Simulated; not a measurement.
# Ag3Ge3Yb3, r2SCAN +U: a self-consistent calculation at fixed positions

Program: an electronic-structure code (development build), plane waves with its own PAW datasets. The cell is a known structure type with other elements put in, then strained and with its atoms displaced. It was generated, and needn't be a real material.

## Input

Lengths are in Å, energies in eV and positions fractional. Keys for the starting density, mixing and convergence are left out.

```yaml
crystal:
  lattice:
    - [2.311334, 3.976902, 0.06272]
    - [-2.335131, 3.990642, 0.054608]
    - [0.018406, 0.153699, 10.572566]
  atoms:
    - { symbol: Ag, position: [0.343089, 0.336709, 0.180531] }
    - { symbol: Ag, position: [0.347294, 0.322982, 0.817713] }
    - { symbol: Ge, position: [0.336851, 0.339267, 0.500652] }
    - { symbol: Yb, position: [0.991266, 0.996596, 0.333077] }
    - { symbol: Yb, position: [0.988818, 0.012492, 0.659153] }
    - { symbol: Yb, position: [0.99593, 0.022453, 0.002727] }
    - { symbol: Ag, position: [0.671436, 0.656783, 0.500431] }
    - { symbol: Ge, position: [0.657409, 0.667801, 0.137417] }
    - { symbol: Ge, position: [0.664067, 0.67036, 0.851866] }
kpoints:
  mp_grid: { grid: [5, 5, 2], shift: [0.5, 0.5, 0.0] }
magnetization:
  spin_polarized: false
scf:
  occupations: { method: fermi_dirac }
hamiltonian:
  pseudopotentials: { kind: paw }
  xc: r2scan
  hubbard:
    projectors: all-electron-ortho-atomic
    sites: [{ species: Yb, l: f, u_eff: 2.13 }]
basis:
  ecutwfc: 500
```

## Result

- Free energy: -77142.4087 eV per cell, -8571.3787 eV per atom (its zero depends on the PAW datasets)
- Energy extrapolated to zero smearing: -77142.3161 eV per cell
- Valence electrons: 171
- k-points at the start of the run: 26
- Spin: not polarised

Electrons near each atom are the smooth valence density's integral over a sphere (radii in Å: Ag 1.40, Ge 1.40, Yb 1.40). The spheres may overlap, only waves up to 11 Å⁻¹ are summed, and the values aren't ionic charges.

| Atom | Electrons |
|---|---|
| Ag 1 | 18.17 |
| Ag 2 | 18.17 |
| Ge 3 | 12.96 |
| Yb 4 | 22.02 |
| Yb 5 | 22.04 |
| Yb 6 | 22.10 |
| Ag 7 | 18.24 |
| Ge 8 | 12.93 |
| Ge 9 | 12.89 |

Eigenvalues of the Hubbard occupation matrices (for one spin):

- Yb 4 4f: 0.98 0.98 0.98 0.99 0.99 0.99 0.99
- Yb 5 4f: 0.98 0.98 0.98 0.99 0.99 0.99 0.99
- Yb 6 4f: 0.97 0.98 0.98 0.99 0.99 0.99 0.99

Long-wave Fourier components of the smooth valence density, as its integral over the cell times exp(-iG·r), in electrons:

| h k l | d, Å | Re | Im |
|---|---|---|---|
| 0 0 1 | 10.569 | -0.58 | -0.22 |
| 0 0 2 | 5.285 | 3.56 | -2.45 |
| 0 1 0 | 4.024 | 17.1 | -7.52 |
| 1 0 0 | 4.003 | 15.1 | 0.64 |
| 1 1 0 | 3.982 | 20.2 | 3.01 |
| 0 1 1 | 3.775 | 2.19 | -3.61 |
| 1 0 1 | 3.766 | -3.11 | -3.79 |
| 1 1 1 | 3.763 | 0.69 | -3.03 |
| 0 1 -1 | 3.746 | -1.16 | -3.58 |
| 1 0 -1 | 3.721 | -1.27 | -1.56 |
| 1 1 -1 | 3.691 | -2.83 | 1.27 |
| 0 0 3 | 3.523 | -16.9 | -0.43 |
| 1 1 2 | 3.226 | -0.90 | -18.9 |
| 0 1 2 | 3.220 | -2.23 | 11.6 |

This state isn't known to be the ground state.
